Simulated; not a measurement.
# Ba15O16, r2SCAN: a self-consistent calculation at fixed positions

Program: an electronic-structure code (development build), plane waves with its own PAW datasets. The cell is a crystal's, with a point defect. It was generated, and needn't be a real material.

## Input

Lengths are in Å, energies in eV and positions fractional. Keys for the starting density, mixing and convergence are left out.

```yaml
crystal:
  lattice:
    - [-5.5864199, 5.5864199, 5.5864199]
    - [5.5864199, -5.5864199, 5.5864199]
    - [5.5864199, 5.5864199, -5.5864199]
  atoms:
    - { symbol: Ba, position: [0.0, 0.25, 0.75] }
    - { symbol: Ba, position: [0.0, 0.5, 0.5] }
    - { symbol: Ba, position: [0.0, 0.75, 0.25] }
    - { symbol: Ba, position: [0.25, 0.0, 0.75] }
    - { symbol: Ba, position: [0.25, 0.25, 0.5] }
    - { symbol: Ba, position: [0.25, 0.5, 0.25] }
    - { symbol: Ba, position: [0.25, 0.75, 0.0] }
    - { symbol: Ba, position: [0.5, 0.0, 0.5] }
    - { symbol: Ba, position: [0.5, 0.25, 0.25] }
    - { symbol: Ba, position: [0.5, 0.5, 0.0] }
    - { symbol: Ba, position: [0.5, 0.75, 0.75] }
    - { symbol: Ba, position: [0.75, 0.0, 0.25] }
    - { symbol: Ba, position: [0.75, 0.25, 0.0] }
    - { symbol: Ba, position: [0.75, 0.5, 0.75] }
    - { symbol: Ba, position: [0.75, 0.75, 0.5] }
    - { symbol: O, position: [0.5, 0.5, 0.5] }
    - { symbol: O, position: [0.5, 0.75, 0.25] }
    - { symbol: O, position: [0.5, 0.0, 0.0] }
    - { symbol: O, position: [0.5, 0.25, 0.75] }
    - { symbol: O, position: [0.75, 0.5, 0.25] }
    - { symbol: O, position: [0.738305385, 0.738305385, 0.0], spin: -0.2 }
    - { symbol: O, position: [0.738305385, 0.0, 0.738305385], spin: -0.2 }
    - { symbol: O, position: [0.75, 0.25, 0.5] }
    - { symbol: O, position: [0.0, 0.5, 0.0] }
    - { symbol: O, position: [0.0, 0.738305385, 0.738305385], spin: -0.2 }
    - { symbol: O, position: [0.0, 0.0, 0.5] }
    - { symbol: O, position: [0.0, 0.261694615, 0.261694615], spin: 0.2 }
    - { symbol: O, position: [0.25, 0.5, 0.75] }
    - { symbol: O, position: [0.25, 0.75, 0.5] }
    - { symbol: O, position: [0.261694615, 0.0, 0.261694615], spin: -0.2 }
    - { symbol: O, position: [0.261694615, 0.261694615, 0.0], spin: -0.2 }
kpoints:
  mp_grid: { grid: [3, 3, 3], shift: [0.0, 0.0, 0.0] }
magnetization:
  spin_polarized: true
scf:
  occupations: { method: fermi_dirac, width: 0.0631 }
  lower_state_search: "off"
hamiltonian:
  pseudopotentials: { kind: paw }
  xc: r2scan
basis:
  ecutwfc: 500
```

## Result

- Free energy: -98603.4785 eV per cell, -3180.7574 eV per atom (its zero depends on the PAW datasets)
- Valence electrons: 246
- Spin: collinear

Electrons near each atom are the smooth valence density's integral over a sphere (radii in Å: Ba 1.40, O 0.95). The spheres may overlap, only waves up to 11 Å⁻¹ are summed, and the values aren't ionic charges. The spin moments are the program's own, from other spheres that don't overlap.

| Atom | Electrons | Spin moment, μB |
|---|---|---|
| Ba 1 | 7.39 | 0.00 |
| Ba 2 | 7.41 | -0.02 |
| Ba 3 | 7.39 | 0.00 |
| Ba 4 | 7.39 | 0.00 |
| Ba 5 | 7.39 | 0.00 |
| Ba 6 | 7.39 | 0.00 |
| Ba 7 | 7.39 | 0.00 |
| Ba 8 | 7.41 | -0.02 |
| Ba 9 | 7.39 | 0.00 |
| Ba 10 | 7.41 | -0.02 |
| Ba 11 | 7.39 | 0.00 |
| Ba 12 | 7.39 | 0.00 |
| Ba 13 | 7.39 | 0.00 |
| Ba 14 | 7.39 | 0.00 |
| Ba 15 | 7.39 | 0.00 |
| O 16 | 5.60 | 0.00 |
| O 17 | 5.60 | -0.01 |
| O 18 | 5.60 | 0.00 |
| O 19 | 5.60 | -0.01 |
| O 20 | 5.60 | -0.01 |
| O 21 | 5.54 | -0.31 |
| O 22 | 5.54 | -0.31 |
| O 23 | 5.60 | -0.01 |
| O 24 | 5.60 | 0.00 |
| O 25 | 5.54 | -0.31 |
| O 26 | 5.60 | 0.00 |
| O 27 | 5.54 | -0.31 |
| O 28 | 5.60 | -0.01 |
| O 29 | 5.60 | -0.01 |
| O 30 | 5.54 | -0.31 |
| O 31 | 5.54 | -0.31 |

Long-wave Fourier components of the smooth valence density, as its integral over the cell times exp(-iG·r), in electrons:

| h k l | d, Å | Re | Im |
|---|---|---|---|
| 0 0 1 | 7.900 | -10.0 | 0.00 |
| 0 1 0 | 7.900 | -10.0 | 0.00 |
| 0 1 -1 | 7.900 | -10.0 | 0.00 |
| 1 0 0 | 7.900 | -10.0 | 0.00 |
| 1 0 -1 | 7.900 | -10.0 | 0.00 |
| 1 -1 0 | 7.900 | -10.0 | 0.00 |
| 1 1 -1 | 5.586 | -6.84 | 0.00 |
| 1 -1 1 | 5.586 | -6.84 | 0.00 |
| 1 -1 -1 | 5.586 | -6.84 | 0.00 |
| 0 1 1 | 4.561 | -7.33 | 0.00 |
| 0 1 -2 | 4.561 | -7.33 | 0.00 |
| 1 0 1 | 4.561 | -7.33 | 0.00 |
| 1 0 -2 | 4.561 | -7.33 | 0.00 |
| 1 -2 0 | 4.561 | -7.33 | 0.00 |

This state isn't known to be the ground state.
